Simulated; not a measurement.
# Ga18N17, r2SCAN: a self-consistent calculation at fixed positions

Program: an electronic-structure code (development build), plane waves with its own PAW datasets. The cell is a crystal's, with a point defect. It was generated, and needn't be a real material.

## Input

Lengths are in Å, energies in eV and positions fractional. Keys for the starting density, mixing and convergence are left out.

```yaml
crystal:
  lattice:
    - [9.68427158, 0.0, 0.0]
    - [-4.84213579, 8.3868252, 0.0]
    - [0.0, 0.0, 5.2133662]
  atoms:
    - { symbol: Ga, position: [0.111111111, 0.888888889, 0.0] }
    - { symbol: Ga, position: [0.111111111, 0.222222222, 0.0] }
    - { symbol: Ga, position: [0.114341014, 0.557170507, 0.001758682], spin: 0.25 }
    - { symbol: Ga, position: [0.444444444, 0.888888889, 0.0] }
    - { symbol: Ga, position: [0.444444444, 0.222222222, 0.0] }
    - { symbol: Ga, position: [0.444444444, 0.555555556, 0.0] }
    - { symbol: Ga, position: [0.777777778, 0.888888889, 0.0] }
    - { symbol: Ga, position: [0.776162826, 0.218992319, 0.001758682], spin: 0.25 }
    - { symbol: Ga, position: [0.776162826, 0.557170507, 0.001758682], spin: 0.25 }
    - { symbol: Ga, position: [0.222222222, 0.777777778, 0.5] }
    - { symbol: Ga, position: [0.222222222, 0.111111111, 0.5] }
    - { symbol: Ga, position: [0.222222222, 0.444444444, 0.5] }
    - { symbol: Ga, position: [0.555555556, 0.777777778, 0.5] }
    - { symbol: Ga, position: [0.555555556, 0.111111111, 0.5] }
    - { symbol: Ga, position: [0.555555556, 0.444444444, 0.5] }
    - { symbol: Ga, position: [0.888888889, 0.777777778, 0.5] }
    - { symbol: Ga, position: [0.888888889, 0.111111111, 0.5] }
    - { symbol: Ga, position: [0.888888889, 0.444444444, 0.494514442], spin: 0.25 }
    - { symbol: "N", position: [0.111111111, 0.888888889, 0.379] }
    - { symbol: "N", position: [0.111111111, 0.222222222, 0.379] }
    - { symbol: "N", position: [0.111111111, 0.555555556, 0.379] }
    - { symbol: "N", position: [0.444444444, 0.888888889, 0.379] }
    - { symbol: "N", position: [0.444444444, 0.222222222, 0.379] }
    - { symbol: "N", position: [0.444444444, 0.555555556, 0.379] }
    - { symbol: "N", position: [0.777777778, 0.888888889, 0.379] }
    - { symbol: "N", position: [0.777777778, 0.222222222, 0.379] }
    - { symbol: "N", position: [0.777777778, 0.555555556, 0.379] }
    - { symbol: "N", position: [0.222222222, 0.777777778, 0.879] }
    - { symbol: "N", position: [0.222222222, 0.111111111, 0.879] }
    - { symbol: "N", position: [0.222222222, 0.444444444, 0.879] }
    - { symbol: "N", position: [0.555555556, 0.777777778, 0.879] }
    - { symbol: "N", position: [0.555555556, 0.111111111, 0.879] }
    - { symbol: "N", position: [0.555555556, 0.444444444, 0.879] }
    - { symbol: "N", position: [0.888888889, 0.777777778, 0.879] }
    - { symbol: "N", position: [0.888888889, 0.111111111, 0.879] }
kpoints:
  mp_grid: { grid: [2, 2, 4], shift: [0.0, 0.0, 0.5] }
magnetization:
  spin_polarized: true
scf:
  occupations: { method: gaussian, width: 0.02 }
hamiltonian:
  pseudopotentials: { kind: paw }
  xc: r2scan
basis:
  ecutwfc: 500
```

## Result

- Free energy: -74785.5185 eV per cell, -2136.7291 eV per atom (its zero depends on the PAW datasets)
- Energy extrapolated to zero smearing: -74785.5185 eV per cell
- Valence electrons: 319
- k-points at the start of the run: 4
- Spin: collinear, with every site's spin moment under 0.01 μB

Electrons near each atom are the smooth valence density's integral over a sphere (radii in Å: Ga 1.40, N 1.02). The spheres may overlap, only waves up to 11 Å⁻¹ are summed, and the values aren't ionic charges.

| Atom | Electrons |
|---|---|
| Ga 1 | 12.80 |
| Ga 2 | 12.80 |
| Ga 3 | 12.55 |
| Ga 4 | 12.81 |
| Ga 5 | 12.80 |
| Ga 6 | 12.81 |
| Ga 7 | 12.81 |
| Ga 8 | 12.55 |
| Ga 9 | 12.55 |
| Ga 10 | 12.80 |
| Ga 11 | 12.80 |
| Ga 12 | 12.80 |
| Ga 13 | 12.81 |
| Ga 14 | 12.80 |
| Ga 15 | 12.80 |
| Ga 16 | 12.80 |
| Ga 17 | 12.80 |
| Ga 18 | 12.52 |
| N 19 | 5.00 |
| N 20 | 5.00 |
| N 21 | 4.99 |
| N 22 | 5.00 |
| N 23 | 5.00 |
| N 24 | 5.00 |
| N 25 | 5.00 |
| N 26 | 4.99 |
| N 27 | 4.99 |
| N 28 | 5.00 |
| N 29 | 5.00 |
| N 30 | 5.00 |
| N 31 | 5.00 |
| N 32 | 5.00 |
| N 33 | 5.00 |
| N 34 | 5.00 |
| N 35 | 5.00 |

Long-wave Fourier components of the smooth valence density, as its integral over the cell times exp(-iG·r), in electrons:

| h k l | d, Å | Re | Im |
|---|---|---|---|
| 0 1 0 | 8.387 | 4.83 | 1.91 |
| 1 0 0 | 8.387 | -4.07 | -3.23 |
| 1 -1 0 | 8.387 | 4.83 | 1.91 |
| 0 0 1 | 5.213 | -3.16 | -3.76 |
| 1 1 0 | 4.842 | 2.44 | 4.23 |
| 1 -2 0 | 4.842 | -4.89 | 0.00 |
| 2 -1 0 | 4.842 | 2.44 | 4.23 |
| 0 1 1 | 4.428 | 1.96 | 4.50 |
| 0 1 -1 | 4.428 | 4.26 | -1.97 |
| 1 0 1 | 4.428 | -0.43 | -4.67 |
| 1 0 -1 | 4.428 | -4.88 | 0.56 |
| 1 -1 1 | 4.428 | 1.96 | 4.50 |
| 1 -1 -1 | 4.428 | 4.26 | -1.97 |
| 0 2 0 | 4.193 | -3.33 | -3.32 |

This state isn't known to be the ground state.
